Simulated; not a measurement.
# BCBr2H3, BLYP: a self-consistent calculation at fixed positions

Program: an electronic-structure code (development build), plane waves with its own PAW datasets. The system is an isolated atom, molecule or cluster in a periodic box.

## Input

Lengths are in Å, energies in eV and positions fractional. Keys for the starting density, mixing and convergence are left out.

```yaml
crystal:
  lattice:
    - [14.689602, 0.0, 0.0]
    - [0.0, 13.235505, 0.0]
    - [0.0, 0.0, 14.726685]
  atoms:
    - { symbol: B, position: [0.544203659, 0.478833733, 0.496708697] }
    - { symbol: C, position: [0.441514983, 0.511270988, 0.484273162] }
    - { symbol: Br, position: [0.592374218, 0.457294845, 0.614461888] }
    - { symbol: Br, position: [0.613488626, 0.42897483, 0.385538112] }
    - { symbol: H, position: [0.386511374, 0.463039783, 0.461332193] }
    - { symbol: H, position: [0.450143736, 0.57102517, 0.435709773] }
    - { symbol: H, position: [0.425196197, 0.558657376, 0.542177639] }
kpoints:
  mp_grid: { grid: [1, 1, 1], shift: [0.0, 0.0, 0.0] }
magnetization:
  spin_polarized: false
scf:
  occupations: { method: fermi_dirac }
  lower_state_search: "off"
hamiltonian:
  pseudopotentials: { kind: paw }
  xc: blyp
basis:
  ecutwfc: 420
```

## Result

- Free energy: -6047.6803 eV per cell, -863.9543 eV per atom (its zero depends on the PAW datasets)
- Energy extrapolated to zero smearing: -6047.6803 eV per cell
- Valence electrons: 24
- k-points at the start of the run: 1
- Spin: not polarised

Electrons near each atom are the smooth valence density's integral over a sphere (radii in Å: B 1.15, C 1.06, Br 1.40, H 0.66). The spheres may overlap, only waves up to 11 Å⁻¹ are summed, and the values aren't ionic charges.

| Atom | Electrons |
|---|---|
| B 1 | 3.07 |
| C 2 | 4.62 |
| Br 3 | 6.18 |
| Br 4 | 6.09 |
| H 5 | 0.86 |
| H 6 | 0.89 |
| H 7 | 0.88 |

Long-wave Fourier components of the smooth valence density, as its integral over the cell times exp(-iG·r), in electrons:

| h k l | d, Å | Re | Im |
|---|---|---|---|
| 0 0 1 | 14.727 | -19.7 | -0.84 |
| 1 0 0 | 14.690 | -19.7 | 6.18 |
| 0 1 0 | 13.236 | -21.9 | -4.26 |
| 1 0 1 | 10.400 | 16.5 | -3.63 |
| 1 0 -1 | 10.400 | 16.1 | -4.44 |
| 0 1 1 | 9.844 | 17.4 | 3.55 |
| 0 1 -1 | 9.844 | 18.7 | 2.51 |
| 1 1 0 | 9.833 | 21.1 | -2.21 |
| 1 -1 0 | 9.833 | 14.9 | -8.49 |
| 1 1 1 | 8.178 | -17.0 | 0.50 |
| 1 1 -1 | 8.178 | -17.7 | 1.99 |
| 1 -1 1 | 8.178 | -13.1 | 6.03 |
| 1 -1 -1 | 8.178 | -12.3 | 5.29 |
| 0 0 2 | 7.363 | 9.93 | 1.47 |

This state isn't known to be the ground state.
